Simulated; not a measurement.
# Mg6Tb2, a composed functional: a self-consistent calculation at fixed positions

Program: an electronic-structure code (development build), plane waves with its own PAW datasets. The cell is strained, with displaced atoms. It was generated, and needn't be a real material.

## Input

Lengths are in Å, energies in eV and positions fractional. Keys for the starting density, mixing and convergence are left out.

```yaml
crystal:
  lattice:
    - [-3.586611, 0.077656, 3.683821]
    - [3.51601, 0.007338, 3.613221]
    - [-0.070318, 7.262394, 0.084994]
  atoms:
    - { symbol: Mg, position: [0.040318, 0.018093, 0.469634] }
    - { symbol: Mg, position: [0.46451, 0.49593, 0.013488] }
    - { symbol: Tb, position: [0.059049, 0.091143, 0.98318] }
    - { symbol: Tb, position: [0.518355, 0.545361, 0.481512] }
    - { symbol: Mg, position: [0.022463, 0.446559, 0.283055] }
    - { symbol: Mg, position: [0.43303, 0.045848, 0.716002] }
    - { symbol: Mg, position: [0.103334, 0.531538, 0.750098] }
    - { symbol: Mg, position: [0.466378, 0.975347, 0.250268] }
kpoints:
  mp_grid: { grid: [4, 4, 3], shift: [0.0, 0.5, 0.5] }
magnetization:
  spin_polarized: false
scf:
  occupations: { method: cold, width: 0.0193 }
hamiltonian:
  pseudopotentials: { kind: paw }
  xc: { exchange: r2scan, correlation: pbesol }
basis:
  ecutwfc: 500
```

## Result

- Free energy: -31492.7465 eV per cell, -3936.5933 eV per atom (its zero depends on the PAW datasets)
- Energy extrapolated to zero smearing: -31492.7465 eV per cell
- Valence electrons: 98
- k-points at the start of the run: 24
- Spin: not polarised

Electrons near each atom are the smooth valence density's integral over a sphere (radii in Å: Mg 1.40, Tb 1.40). The spheres may overlap, only waves up to 11 Å⁻¹ are summed, and the values aren't ionic charges.

| Atom | Electrons |
|---|---|
| Mg 1 | 9.00 |
| Mg 2 | 8.95 |
| Tb 3 | 16.89 |
| Tb 4 | 16.88 |
| Mg 5 | 9.08 |
| Mg 6 | 9.08 |
| Mg 7 | 9.08 |
| Mg 8 | 9.06 |

Long-wave Fourier components of the smooth valence density, as its integral over the cell times exp(-iG·r), in electrons:

| h k l | d, Å | Re | Im |
|---|---|---|---|
| 0 0 1 | 7.260 | -3.71 | -2.74 |
| 1 0 0 | 5.138 | -1.94 | -19.8 |
| 0 1 0 | 5.040 | -1.72 | -7.51 |
| 1 0 1 | 4.255 | 17.2 | -4.14 |
| 0 1 1 | 4.144 | 9.54 | -8.75 |
| 0 1 -1 | 4.136 | 8.75 | -11.0 |
| 1 0 -1 | 4.135 | 5.84 | -7.07 |
| 1 1 0 | 3.647 | 6.93 | -16.2 |
| 0 0 2 | 3.630 | 10.9 | 7.33 |
| 1 -1 0 | 3.550 | 13.4 | 6.65 |
| 1 1 1 | 3.290 | -9.27 | -0.76 |
| 1 1 -1 | 3.229 | 7.72 | 0.35 |
| 1 -1 1 | 3.214 | 6.78 | 2.63 |
| 1 -1 -1 | 3.165 | -1.70 | 3.53 |

This state isn't known to be the ground state.
